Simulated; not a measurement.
# O2, PBE: a self-consistent calculation at fixed positions

Program: an electronic-structure code (development build), plane waves with its own PAW datasets. The system is an isolated atom, molecule or cluster in a periodic box.

## Input

Lengths are in Å, energies in eV and positions fractional. Keys for the starting density, mixing and convergence are left out.

```yaml
crystal:
  lattice:
    - [10.288483, 0.0, 0.0]
    - [0.0, 10.708256, 0.0]
    - [0.0, 0.0, 10.335209]
  atoms:
    - { symbol: O, position: [0.816246, 0.628301, 0.961696] }
    - { symbol: O, position: [0.670288, 0.568289, 0.019936] }
kpoints:
  mp_grid: { grid: [1, 1, 1], shift: [0.0, 0.0, 0.0] }
magnetization:
  spin_polarized: false
scf:
  occupations: { method: gaussian, width: 0.1455 }
  lower_state_search: "off"
hamiltonian:
  pseudopotentials: { kind: paw }
  xc: pbe
basis:
  ecutwfc: 420
```

## Result

- Free energy: -1125.5077 eV per cell, -562.7538 eV per atom (its zero depends on the PAW datasets)
- Energy extrapolated to zero smearing: -1125.4256 eV per cell
- Valence electrons: 12
- k-points at the start of the run: 1
- Spin: not polarised

Electrons near each atom are the smooth valence density's integral over a sphere (radii in Å: O 0.95). The spheres may overlap, only waves up to 11 Å⁻¹ are summed, and the values aren't ionic charges.

| Atom | Electrons |
|---|---|
| O 1 | 5.08 |
| O 2 | 5.08 |

Long-wave Fourier components of the smooth valence density, as its integral over the cell times exp(-iG·r), in electrons:

| h k l | d, Å | Re | Im |
|---|---|---|---|
| 0 1 0 | 10.708 | -9.31 | 6.62 |
| 0 0 1 | 10.335 | 11.4 | 0.66 |
| 1 0 0 | 10.289 | -0.44 | 10.4 |
| 0 1 1 | 7.436 | -9.52 | 5.97 |
| 0 1 -1 | 7.436 | -8.19 | 6.56 |
| 1 1 0 | 7.419 | -4.91 | -7.57 |
| 1 -1 0 | 7.419 | 6.65 | -8.57 |
| 1 0 1 | 7.292 | -1.08 | 10.7 |
| 1 0 -1 | 7.292 | 0.14 | 9.03 |
| 1 1 1 | 6.027 | -4.83 | -8.47 |
| 1 1 -1 | 6.027 | -4.38 | -5.97 |
| 1 -1 1 | 6.027 | 7.13 | -8.16 |
| 1 -1 -1 | 6.027 | 5.55 | -8.08 |
| 0 2 0 | 5.354 | 3.25 | -9.32 |

This state isn't known to be the ground state.
